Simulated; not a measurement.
# ZnLa, r2SCAN: a self-consistent calculation at fixed positions

Program: an electronic-structure code (development build), plane waves with its own PAW datasets. The cell is a crystal's, with a point defect. It was generated, and needn't be a real material.

## Input

Lengths are in Å, energies in eV and positions fractional. Keys for the starting density, mixing and convergence are left out.

```yaml
crystal:
  lattice:
    - [3.872595, -0.019456, -0.001675]
    - [-0.019456, 3.806817, -0.020008]
    - [-0.001675, -0.020008, 3.855889]
  atoms:
    - { symbol: Zn, position: [0.994764, 0.011449, 0.990734] }
    - { symbol: La, position: [0.473587, 0.486738, 0.510953] }
kpoints:
  mp_grid: { grid: [5, 5, 5], shift: [0.0, 0.0, 0.0] }
magnetization:
  spin_polarized: false
scf:
  occupations: { method: tetrahedron }
  lower_state_search: "off"
hamiltonian:
  pseudopotentials: { kind: paw }
  xc: r2scan
basis:
  ecutwfc: 500
```

## Result

- Free energy: -9590.9416 eV per cell, -4795.4708 eV per atom (its zero depends on the PAW datasets)
- Valence electrons: 23
- k-points at the start of the run: 63
- Spin: not polarised

Electrons near each atom are the smooth valence density's integral over a sphere (radii in Å: Zn 1.40, La 1.40). The spheres may overlap, only waves up to 11 Å⁻¹ are summed, and the values aren't ionic charges.

| Atom | Electrons |
|---|---|
| Zn 1 | 11.15 |
| La 2 | 8.15 |

Long-wave Fourier components of the smooth valence density, as its integral over the cell times exp(-iG·r), in electrons:

| h k l | d, Å | Re | Im |
|---|---|---|---|
| 1 0 0 | 3.872 | 4.01 | -0.63 |
| 0 0 1 | 3.856 | 3.95 | 0.96 |
| 0 1 0 | 3.807 | 3.98 | -1.16 |
| 1 0 -1 | 2.734 | 11.2 | 0.55 |
| 1 0 1 | 2.731 | 11.2 | 1.04 |
| 1 -1 0 | 2.728 | 11.2 | 1.11 |
| 0 1 -1 | 2.723 | 11.1 | -0.55 |
| 1 1 0 | 2.701 | 11.0 | 0.48 |
| 0 1 1 | 2.695 | 11.1 | -0.06 |
| 1 -1 1 | 2.234 | 4.65 | 1.09 |
| 1 1 -1 | 2.221 | 4.82 | -1.34 |
| 1 -1 -1 | 2.220 | 4.77 | 0.00 |
| 1 1 1 | 2.204 | 4.80 | -0.24 |
| 2 0 0 | 1.936 | 7.37 | 0.81 |

This state isn't known to be the ground state.
